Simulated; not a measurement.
# N6AgSn, a composed functional: a self-consistent calculation at fixed positions

Program: an electronic-structure code (development build), plane waves with its own PAW datasets. The cell is a known structure type with other elements put in, then strained and with its atoms displaced. It was generated, and needn't be a real material.

## Input

Lengths are in Å, energies in eV and positions fractional. Keys for the starting density, mixing and convergence are left out.

```yaml
crystal:
  lattice:
    - [4.860097, 0.021979, 0.060668]
    - [-2.342474, 4.213558, -0.059912]
    - [0.109987, -2.551406, 4.644011]
  atoms:
    - { symbol: "N", position: [0.26464, 0.878831, 0.755047] }
    - { symbol: "N", position: [0.763345, 0.150953, 0.25698] }
    - { symbol: "N", position: [0.549929, 0.409235, 0.727835] }
    - { symbol: "N", position: [0.435795, 0.531373, 0.256886] }
    - { symbol: "N", position: [0.868434, 0.130581, 0.723855] }
    - { symbol: "N", position: [0.154402, 0.862413, 0.265056] }
    - { symbol: Ag, position: [0.999042, 0.011848, 0.008718] }
    - { symbol: Sn, position: [0.502067, 0.984068, 0.499815] }
kpoints:
  mp_grid: { grid: [3, 3, 2], shift: [0, 0, 0] }
magnetization:
  spin_polarized: false
scf:
  occupations: { method: fermi_dirac }
hamiltonian:
  pseudopotentials: { kind: paw }
  xc: { exchange: pbesol, correlation: pbesol, exx: { coeff: 0.07 } }
basis:
  ecutwfc: 420
```

## Result

The hybrid ran on the mesh above. Its free energy and density were then corrected to a 4×5×4 mesh, by adding the change that a PBEsol run showed between the two meshes.

- Free energy: -15727.9817 eV per cell, -1965.9977 eV per atom (its zero depends on the PAW datasets)
- Valence electrons: 63
- k-points at the start of the run: 10
- Spin: not polarised

Electrons near each atom are the smooth valence density's integral over a sphere (radii in Å: N 1.02, Ag 1.40, Sn 1.40). The spheres may overlap, only waves up to 11 Å⁻¹ are summed, and the values aren't ionic charges.

| Atom | Electrons |
|---|---|
| N 1 | 4.69 |
| N 2 | 4.70 |
| N 3 | 4.61 |
| N 4 | 4.57 |
| N 5 | 4.68 |
| N 6 | 4.64 |
| Ag 7 | 18.86 |
| Sn 8 | 15.00 |

Long-wave Fourier components of the smooth valence density, as its integral over the cell times exp(-iG·r), in electrons:

| h k l | d, Å | Re | Im |
|---|---|---|---|
| 0 0 1 | 4.624 | 2.95 | -0.93 |
| 1 0 0 | 4.141 | 2.26 | -0.46 |
| 0 1 -1 | 3.982 | 1.92 | -1.83 |
| 1 -1 0 | 3.972 | 3.21 | 1.56 |
| 0 1 0 | 3.687 | 26.4 | -1.77 |
| 1 -1 1 | 3.598 | 25.2 | -0.83 |
| 1 0 -1 | 3.520 | 23.6 | 0.49 |
| 1 0 1 | 2.779 | 18.5 | -1.37 |
| 1 -1 -1 | 2.644 | 16.2 | 0.64 |
| 0 1 -2 | 2.616 | 17.4 | 1.80 |
| 1 1 -1 | 2.458 | 13.0 | 0.92 |
| 2 -1 0 | 2.427 | 6.66 | 1.31 |
| 1 -2 1 | 2.410 | 9.60 | 0.98 |
| 0 1 1 | 2.373 | 5.34 | -0.68 |

This state isn't known to be the ground state.
